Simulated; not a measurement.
# Co3Tm, PBE: a self-consistent calculation at fixed positions

Program: an electronic-structure code (development build), plane waves with its own PAW datasets. The cell is a known structure type with other elements put in, then strained and with its atoms displaced. It was generated, and needn't be a real material.

## Input

Lengths are in Å, energies in eV and positions fractional. Keys for the starting density, mixing and convergence are left out.

```yaml
crystal:
  lattice:
    - [3.94283, 0.007701, -0.030193]
    - [0.007701, 3.954318, 0.00165]
    - [-0.030193, 0.00165, 3.937115]
  atoms:
    - { symbol: Co, position: [0.0289, 0.454276, 0.516362] }
    - { symbol: Co, position: [0.544794, 0.039057, 0.519365] }
    - { symbol: Co, position: [0.484942, 0.488887, 0.972375] }
    - { symbol: Tm, position: [0.059827, 0.975435, 0.994471] }
kpoints:
  mp_grid: { grid: [5, 5, 5], shift: [0.0, 0.5, 0.0] }
magnetization:
  spin_polarized: false
scf:
  occupations: { method: fermi_dirac }
  lower_state_search: "off"
hamiltonian:
  pseudopotentials: { kind: paw }
  xc: pbe
basis:
  ecutwfc: 420
```

## Result

- Free energy: -28287.9922 eV per cell, -7071.9981 eV per atom (its zero depends on the PAW datasets)
- Energy extrapolated to zero smearing: -28287.6684 eV per cell
- Valence electrons: 74
- k-points at the start of the run: 63
- Spin: not polarised

Electrons near each atom are the smooth valence density's integral over a sphere (radii in Å: Co 1.39, Tm 1.40). The spheres may overlap, only waves up to 11 Å⁻¹ are summed, and the values aren't ionic charges.

| Atom | Electrons |
|---|---|
| Co 1 | 16.53 |
| Co 2 | 16.50 |
| Co 3 | 16.55 |
| Tm 4 | 21.14 |

Long-wave Fourier components of the smooth valence density, as its integral over the cell times exp(-iG·r), in electrons:

| h k l | d, Å | Re | Im |
|---|---|---|---|
| 0 1 0 | 3.954 | 3.88 | -5.69 |
| 1 0 0 | 3.942 | 3.02 | -6.62 |
| 0 0 1 | 3.937 | 3.86 | 6.27 |
| 1 0 -1 | 2.807 | 1.63 | -6.07 |
| 1 1 0 | 2.797 | 4.15 | 3.50 |
| 0 1 1 | 2.791 | 3.65 | 6.49 |
| 0 1 -1 | 2.789 | 2.09 | 9.17 |
| 1 -1 0 | 2.787 | 2.21 | -1.38 |
| 1 0 1 | 2.765 | 2.02 | -9.57 |
| 1 1 -1 | 2.291 | 43.4 | -5.36 |
| 1 -1 -1 | 2.287 | 42.0 | -11.4 |
| 1 1 1 | 2.269 | 41.6 | -5.23 |
| 1 -1 1 | 2.262 | 40.9 | -11.4 |
| 0 2 0 | 1.977 | 36.5 | 5.40 |

This state isn't known to be the ground state.
